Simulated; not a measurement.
# Ge2ThRu2, a composed functional +U: a self-consistent calculation at fixed positions

Program: an electronic-structure code (development build), plane waves with its own PAW datasets. The cell is strained, with displaced atoms. It was generated, and needn't be a real material.

## Input

Lengths are in Å, energies in eV and positions fractional. Keys for the starting density, mixing and convergence are left out.

```yaml
crystal:
  lattice:
    - [0.118051, 4.19368, -0.083606]
    - [4.021072, 0.118051, 0.100838]
    - [1.952003, 2.253334, -5.136909]
  atoms:
    - { symbol: Ge, position: [0.392208, 0.389354, 0.246962] }
    - { symbol: Ge, position: [0.599474, 0.633159, 0.749573] }
    - { symbol: Th, position: [0.016445, 0.016362, 0.98828] }
    - { symbol: Ru, position: [0.732262, 0.250377, 0.514129] }
    - { symbol: Ru, position: [0.251959, 0.76593, 0.494938] }
kpoints:
  mp_grid: { grid: [5, 5, 4], shift: [0.5, 0.5, 0.5] }
magnetization:
  spin_polarized: false
scf:
  occupations: { method: cold, width: 0.0164 }
  lower_state_search: "off"
hamiltonian:
  pseudopotentials: { kind: paw }
  xc:
    exchange: { pbe: { weight: 1.0, kappa: 0.874, mu: 0.1741 } }
    correlation: pbe
  hubbard:
    projectors: all-electron-ortho-atomic
    sites: [{ species: Ru, l: d, u_eff: 3.89 }]
basis:
  ecutwfc: 420
```

## Result

- Free energy: -33381.2711 eV per cell, -6676.2542 eV per atom (its zero depends on the PAW datasets)
- Energy extrapolated to zero smearing: -33381.2711 eV per cell
- Valence electrons: 72
- k-points at the start of the run: 50
- Spin: not polarised

Electrons near each atom are the smooth valence density's integral over a sphere (radii in Å: Ge 1.40, Th 1.40, Ru 1.40). The spheres may overlap, only waves up to 11 Å⁻¹ are summed, and the values aren't ionic charges.

| Atom | Electrons |
|---|---|
| Ge 1 | 13.55 |
| Ge 2 | 13.68 |
| Th 3 | 8.54 |
| Ru 4 | 15.56 |
| Ru 5 | 15.55 |

Eigenvalues of the Hubbard occupation matrices (for one spin):

- Ru 4 4d: 0.64 0.75 0.77 0.80 0.85
- Ru 5 4d: 0.64 0.75 0.78 0.79 0.85

Long-wave Fourier components of the smooth valence density, as the integral over the cell of the density times exp(-iG·r), in electrons:

| h k l | d, Å | Re | Im |
|---|---|---|---|
| 0 0 1 | 5.138 | -18.8 | 1.36 |
| 1 0 1 | 3.933 | -7.52 | -0.69 |
| 1 0 0 | 3.822 | -13.1 | -1.13 |
| 0 1 0 | 3.802 | -8.84 | 0.47 |
| 0 1 1 | 3.676 | -9.26 | 0.72 |
| 1 1 1 | 2.986 | 3.39 | -0.56 |
| 1 -1 0 | 2.815 | 3.44 | -0.06 |
| 1 0 2 | 2.706 | 18.3 | 0.80 |
| 0 1 -1 | 2.671 | 13.3 | -1.48 |
| 1 0 -1 | 2.599 | 15.3 | -0.15 |
| 1 1 0 | 2.590 | 21.9 | -0.69 |
| 1 1 2 | 2.573 | 16.8 | -1.07 |
| 0 0 2 | 2.569 | 1.18 | -0.94 |
| 0 1 2 | 2.544 | 13.6 | -0.36 |

This state isn't known to be the ground state.
